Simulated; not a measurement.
# Nb2S2C, B3LYP: a self-consistent calculation at fixed positions

Program: an electronic-structure code (development build), plane waves with its own PAW datasets. The cell is strained, with displaced atoms. It was generated, and needn't be a real material.

## Input

Lengths are in Å, energies in eV and positions fractional. Keys for the starting density, mixing and convergence are left out.

```yaml
crystal:
  lattice:
    - [3.211608, 0.052668, -0.013445]
    - [-1.560192, 2.715836, -0.034192]
    - [-0.035154, -0.123521, 8.298294]
  atoms:
    - { symbol: Nb, position: [0.285904, 0.624772, 0.131008], spin: 1.0 }
    - { symbol: Nb, position: [0.640764, 0.320634, 0.844204], spin: 1.0 }
    - { symbol: S, position: [0.32002, 0.685224, 0.701833], spin: 0.0 }
    - { symbol: S, position: [0.640192, 0.302098, 0.341292], spin: 0.0 }
    - { symbol: C, position: [0.924003, 0.920499, 0.02172], spin: 0.0 }
kpoints:
  mp_grid: { grid: [4, 4, 1], shift: [0, 0, 0] }
magnetization:
  spin_polarized: true
scf:
  occupations: { method: fermi_dirac }
hamiltonian:
  pseudopotentials: { kind: paw }
  xc: b3lyp
basis:
  ecutwfc: 420
```

## Result

The hybrid ran on the mesh above. Its free energy and density were then corrected to a 6×7×2 mesh, by adding the change that a BLYP run showed between the two meshes.

- Free energy: -11194.1708 eV per cell, -2238.8342 eV per atom (its zero depends on the PAW datasets)
- Valence electrons: 42
- k-points at the start of the run: 10
- Spin: collinear, with every site's spin moment under 0.01 μB

Electrons near each atom are the smooth valence density's integral over a sphere (radii in Å: Nb 1.40, S 1.32, C 1.06). The spheres may overlap, only waves up to 11 Å⁻¹ are summed, and the values aren't ionic charges.

| Atom | Electrons |
|---|---|
| Nb 1 | 11.92 |
| Nb 2 | 12.22 |
| S 3 | 6.15 |
| S 4 | 5.41 |
| C 5 | 4.24 |

Long-wave Fourier components of the smooth valence density, as its integral over the cell times exp(-iG·r), in electrons:

| h k l | d, Å | Re | Im |
|---|---|---|---|
| 0 0 1 | 8.295 | 13.7 | 1.23 |
| 0 0 2 | 4.148 | -5.91 | -0.05 |
| 1 0 0 | 2.811 | -5.91 | -0.54 |
| 0 0 3 | 2.765 | -4.78 | -5.25 |
| 0 1 0 | 2.740 | -6.61 | -0.19 |
| 1 -1 0 | 2.731 | -6.30 | -0.63 |
| 1 0 -1 | 2.680 | 4.54 | 1.52 |
| 1 0 1 | 2.644 | -4.69 | -2.82 |
| 0 1 -1 | 2.625 | -5.74 | 0.94 |
| 1 -1 1 | 2.600 | 4.52 | 0.31 |
| 1 -1 -1 | 2.588 | -5.28 | 1.34 |
| 0 1 1 | 2.579 | 2.21 | 1.77 |
| 1 0 -2 | 2.351 | 13.7 | 3.15 |
| 0 1 -2 | 2.318 | -6.46 | 0.71 |

This state isn't known to be the ground state.
